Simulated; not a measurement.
# Mn12Tb, r2SCAN: a self-consistent calculation at fixed positions

Program: an electronic-structure code (development build), plane waves with its own PAW datasets. The cell is a known structure type with other elements put in, then strained and with its atoms displaced. It was generated, and needn't be a real material.

## Input

Lengths are in Å, energies in eV and positions fractional. Keys for the starting density, mixing and convergence are left out.

```yaml
crystal:
  lattice:
    - [0.078433, 0.038902, 4.940825]
    - [4.348989, -4.293036, 2.506014]
    - [4.370393, 4.392873, -2.364742]
  atoms:
    - { symbol: Mn, position: [0.024236, 0.3576, 0.378707] }
    - { symbol: Mn, position: [0.328797, 0.633251, 0.351135] }
    - { symbol: Mn, position: [0.977067, 0.64116, 0.616789] }
    - { symbol: Mn, position: [0.644927, 0.361178, 0.658976] }
    - { symbol: Mn, position: [0.513807, 0.014285, 0.501339] }
    - { symbol: Mn, position: [0.475973, 0.521292, 0.998873] }
    - { symbol: Mn, position: [0.981873, 0.008414, 0.492787] }
    - { symbol: Mn, position: [0.001326, 0.493794, 0.006315] }
    - { symbol: Mn, position: [0.506619, 0.783009, 0.768086] }
    - { symbol: Mn, position: [0.291111, 0.234547, 0.793208] }
    - { symbol: Mn, position: [0.498025, 0.225415, 0.220456] }
    - { symbol: Mn, position: [0.733817, 0.776438, 0.218384] }
    - { symbol: Tb, position: [0.98221, 0.997437, 0.989354] }
kpoints:
  mp_grid: { grid: [4, 3, 3], shift: [0.0, 0.5, 0.0] }
magnetization:
  spin_polarized: false
scf:
  occupations: { method: fermi_dirac }
  lower_state_search: standard
hamiltonian:
  pseudopotentials: { kind: paw }
  xc: r2scan
basis:
  ecutwfc: 500
```

## Result

- Free energy: -56788.4131 eV per cell, -4368.3395 eV per atom (its zero depends on the PAW datasets)
- Energy extrapolated to zero smearing: -56788.0060 eV per cell
- Valence electrons: 199
- k-points at the start of the run: 19
- Spin: not polarised

Electrons near each atom are the smooth valence density's integral over a sphere (radii in Å: Mn 1.40, Tb 1.40). The spheres may overlap, only waves up to 11 Å⁻¹ are summed, and the values aren't ionic charges.

| Atom | Electrons |
|---|---|
| Mn 1 | 14.56 |
| Mn 2 | 14.48 |
| Mn 3 | 14.56 |
| Mn 4 | 14.50 |
| Mn 5 | 14.84 |
| Mn 6 | 14.75 |
| Mn 7 | 14.76 |
| Mn 8 | 14.84 |
| Mn 9 | 14.55 |
| Mn 10 | 14.64 |
| Mn 11 | 14.67 |
| Mn 12 | 14.66 |
| Tb 13 | 16.77 |

Long-wave Fourier components of the smooth valence density, as its integral over the cell times exp(-iG·r), in electrons:

| h k l | d, Å | Re | Im |
|---|---|---|---|
| 0 0 1 | 6.235 | -8.55 | 0.28 |
| 0 1 0 | 6.097 | -9.96 | -1.02 |
| 0 1 -1 | 4.361 | -15.0 | 0.11 |
| 0 1 1 | 4.357 | -10.9 | 1.74 |
| 1 1 0 | 4.356 | -9.06 | 10.1 |
| 1 0 0 | 4.326 | -3.69 | 1.64 |
| 1 1 -1 | 4.269 | -6.79 | -2.43 |
| 1 0 -1 | 4.239 | -4.06 | 1.73 |
| 1 1 1 | 3.132 | 17.9 | -0.28 |
| 1 0 1 | 3.121 | 1.84 | -5.73 |
| 0 0 2 | 3.118 | 9.14 | 2.13 |
| 1 2 0 | 3.075 | 12.7 | 3.60 |
| 0 2 0 | 3.048 | 5.93 | -2.27 |
| 1 2 -1 | 3.045 | 10.6 | -0.89 |

This state isn't known to be the ground state.
